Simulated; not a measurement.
# Au2InLu, a composed functional: a self-consistent calculation at fixed positions

Program: an electronic-structure code (development build), plane waves with its own PAW datasets. The cell is disordered. It was generated, and needn't be a real material.

## Input

Lengths are in Å, energies in eV and positions fractional. Keys for the starting density, mixing and convergence are left out.

```yaml
crystal:
  lattice:
    - [5.025596, -0.468701, 0.720914]
    - [-0.014663, 3.739886, -0.100887]
    - [-0.26748, 0.640207, 4.779975]
  atoms:
    - { symbol: Au, position: [0.932399, 0.643142, 0.161297] }
    - { symbol: Au, position: [0.965658, 0.140849, 0.714033] }
    - { symbol: In, position: [0.55423, 0.099479, 0.104644] }
    - { symbol: Lu, position: [0.47849, 0.608416, 0.621936] }
kpoints:
  mp_grid: { grid: [4, 5, 4], shift: [0.0, 0.0, 0.0] }
magnetization:
  spin_polarized: false
scf:
  occupations: { method: gaussian, width: 0.0846 }
  lower_state_search: "off"
hamiltonian:
  pseudopotentials: { kind: paw }
  xc: { exchange: r2scan, correlation: pbe }
basis:
  ecutwfc: 500
```

## Result

- Free energy: -46676.8572 eV per cell, -11669.2143 eV per atom (its zero depends on the PAW datasets)
- Energy extrapolated to zero smearing: -46676.8545 eV per cell
- Valence electrons: 76
- k-points at the start of the run: 42
- Spin: not polarised

Electrons near each atom are the smooth valence density's integral over a sphere (radii in Å: Au 1.40, In 1.40, Lu 1.40). The spheres may overlap, only waves up to 11 Å⁻¹ are summed, and the values aren't ionic charges.

| Atom | Electrons |
|---|---|
| Au 1 | 17.87 |
| Au 2 | 17.88 |
| In 3 | 11.66 |
| Lu 4 | 22.79 |

Long-wave Fourier components of the smooth valence density, as its integral over the cell times exp(-iG·r), in electrons:

| h k l | d, Å | Re | Im |
|---|---|---|---|
| 1 0 0 | 5.055 | -1.00 | 10.6 |
| 0 0 1 | 4.786 | -2.33 | 10.2 |
| 0 1 0 | 3.698 | -7.34 | 6.81 |
| 1 0 1 | 3.632 | 16.0 | 0.93 |
| 1 0 -1 | 3.337 | 4.98 | 11.5 |
| 1 -1 0 | 3.152 | 7.04 | 9.55 |
| 0 1 1 | 3.103 | 15.9 | -3.82 |
| 1 1 0 | 2.842 | 8.78 | -4.58 |
| 0 1 -1 | 2.777 | 2.58 | -4.48 |
| 1 -1 -1 | 2.688 | 11.6 | -35.8 |
| 1 1 1 | 2.603 | -0.22 | 41.1 |
| 1 -1 1 | 2.580 | -40.9 | 0.86 |
| 2 0 0 | 2.527 | 35.2 | 11.6 |
| 0 0 2 | 2.393 | -10.3 | -32.7 |

This state isn't known to be the ground state.
